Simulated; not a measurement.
# Si4Sc4Pt4, a composed functional: a self-consistent calculation at fixed positions

Program: an electronic-structure code (development build), plane waves with its own PAW datasets. The cell is a known structure type with other elements put in, at an estimated volume. It was generated, and needn't be a real material.

## Input

Lengths are in Å, energies in eV and positions fractional. Keys for the starting density, mixing and convergence are left out.

```yaml
crystal:
  lattice:
    - [6.564624, 0.0, 0.0]
    - [0.0, 3.892264, 0.0]
    - [0.0, 0.0, 7.523907]
  atoms:
    - { symbol: Si, position: [0.7573, 0.25, 0.6223] }
    - { symbol: Si, position: [0.7427, 0.75, 0.1223] }
    - { symbol: Si, position: [0.2573, 0.25, 0.8777] }
    - { symbol: Si, position: [0.2427, 0.75, 0.3777] }
    - { symbol: Sc, position: [0.0257, 0.25, 0.1779] }
    - { symbol: Sc, position: [0.4743, 0.75, 0.6779] }
    - { symbol: Sc, position: [0.5257, 0.25, 0.3221] }
    - { symbol: Sc, position: [0.9743, 0.75, 0.8221] }
    - { symbol: Pt, position: [0.1448, 0.25, 0.5631] }
    - { symbol: Pt, position: [0.3552, 0.75, 0.0631] }
    - { symbol: Pt, position: [0.6448, 0.25, 0.9369] }
    - { symbol: Pt, position: [0.8552, 0.75, 0.4369] }
kpoints:
  mp_grid: { grid: [3, 5, 3], shift: [0.5, 0.0, 0.0] }
magnetization:
  spin_polarized: false
scf:
  occupations: { method: fermi_dirac, width: 0.0502 }
  lower_state_search: "off"
hamiltonian:
  pseudopotentials: { kind: paw }
  xc: { exchange: rpbe, correlation: pbe }
basis:
  ecutwfc: 420
```

## Result

- Free energy: -61276.4924 eV per cell, -5106.3744 eV per atom (its zero depends on the PAW datasets)
- Energy extrapolated to zero smearing: -61276.4539 eV per cell
- Valence electrons: 132
- k-points at the start of the run: 12
- Spin: not polarised

Electrons near each atom are the smooth valence density's integral over a sphere (radii in Å: Si 1.40, Sc 1.40, Pt 1.40). The spheres may overlap, only waves up to 11 Å⁻¹ are summed, and the values aren't ionic charges.

| Atom | Electrons |
|---|---|
| Si 1 | 3.80 |
| Si 2 | 3.80 |
| Si 3 | 3.80 |
| Si 4 | 3.80 |
| Sc 5 | 9.68 |
| Sc 6 | 9.68 |
| Sc 7 | 9.68 |
| Sc 8 | 9.68 |
| Pt 9 | 17.22 |
| Pt 10 | 17.22 |
| Pt 11 | 17.22 |
| Pt 12 | 17.22 |

Long-wave Fourier components of the smooth valence density, as its integral over the cell times exp(-iG·r), in electrons:

| h k l | d, Å | Re | Im |
|---|---|---|---|
| 1 0 1 | 4.947 | -18.7 | 0.00 |
| 1 0 -1 | 4.947 | -18.7 | 0.00 |
| 0 0 2 | 3.762 | 18.0 | 0.00 |
| 0 1 1 | 3.457 | -2.27 | 0.00 |
| 0 1 -1 | 3.457 | 2.27 | 0.00 |
| 2 0 0 | 3.282 | 8.79 | 0.00 |
| 1 0 2 | 3.264 | -24.3 | 0.00 |
| 1 0 -2 | 3.264 | 24.3 | 0.00 |
| 1 1 1 | 3.059 | 27.1 | 0.00 |
| 1 1 -1 | 3.059 | 27.1 | 0.00 |
| 1 -1 1 | 3.059 | -27.1 | 0.00 |
| 1 -1 -1 | 3.059 | -27.1 | 0.00 |
| 2 0 1 | 3.009 | 8.81 | 0.00 |
| 2 0 -1 | 3.009 | -8.81 | 0.00 |

This state isn't known to be the ground state.
